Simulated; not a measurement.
# F2O2KBi, Hartree-Fock: a self-consistent calculation at fixed positions

Program: an electronic-structure code (development build), plane waves with its own PAW datasets. The cell is a known structure type with other elements put in, then strained and with its atoms displaced. It was generated, and needn't be a real material.

## Input

Lengths are in Å, energies in eV and positions fractional. Keys for the starting density, mixing and convergence are left out.

```yaml
crystal:
  lattice:
    - [1.378128, -3.955514, 0.083143]
    - [0.037612, 2.276378, -3.641967]
    - [5.698957, 3.941452, -0.162928]
  atoms:
    - { symbol: F, position: [0.352014, 0.638276, 0.070209] }
    - { symbol: F, position: [0.641909, 0.351788, 0.931167] }
    - { symbol: O, position: [0.109451, 0.905467, 0.305428] }
    - { symbol: O, position: [0.891466, 0.091324, 0.699384] }
    - { symbol: K, position: [0.495994, 0.496293, 0.49758] }
    - { symbol: Bi, position: [0.999565, 0.995759, 0.006173] }
kpoints:
  mp_grid: { grid: [3, 3, 2], shift: [0, 0, 0] }
magnetization:
  spin_polarized: false
scf:
  occupations: { method: cold, width: 0.0572 }
hamiltonian:
  pseudopotentials: { kind: paw }
  xc: hf
basis:
  ecutwfc: 420
```

## Result

The hybrid ran on the mesh above. Its free energy and density were then corrected to a 5×5×3 mesh, by adding the change that a PBE run showed between the two meshes.

- Free energy: -16497.4404 eV per cell, -2749.5734 eV per atom (its zero depends on the PAW datasets)
- Valence electrons: 50
- k-points at the start of the run: 10
- Spin: not polarised

Electrons near each atom are the smooth valence density's integral over a sphere (radii in Å: F 0.96, O 0.95, K 1.40, Bi 1.40). The spheres may overlap, only waves up to 11 Å⁻¹ are summed, and the values aren't ionic charges.

| Atom | Electrons |
|---|---|
| F 1 | 6.83 |
| F 2 | 6.83 |
| O 3 | 5.64 |
| O 4 | 5.59 |
| K 5 | 7.85 |
| Bi 6 | 12.60 |

Long-wave Fourier components of the smooth valence density, as its integral over the cell times exp(-iG·r), in electrons:

| h k l | d, Å | Re | Im |
|---|---|---|---|
| 0 0 1 | 6.498 | 13.1 | -0.58 |
| 1 -1 -1 | 3.615 | 3.66 | 0.31 |
| 0 1 0 | 3.583 | 3.98 | -0.03 |
| 1 0 0 | 3.567 | 3.46 | -0.30 |
| 0 1 1 | 3.499 | 14.3 | 0.00 |
| 1 -1 0 | 3.468 | 14.6 | -0.23 |
| 1 0 -1 | 3.299 | 14.7 | 0.41 |
| 0 0 2 | 3.249 | 13.3 | -0.27 |
| 1 0 1 | 2.978 | -4.96 | -0.08 |
| 1 -1 -2 | 2.920 | -4.78 | 0.17 |
| 0 1 -1 | 2.870 | -4.47 | 0.00 |
| 0 1 2 | 2.744 | -4.05 | -0.38 |
| 1 -1 1 | 2.700 | -4.06 | -0.30 |
| 1 0 -2 | 2.561 | -3.70 | 0.38 |

This state isn't known to be the ground state.
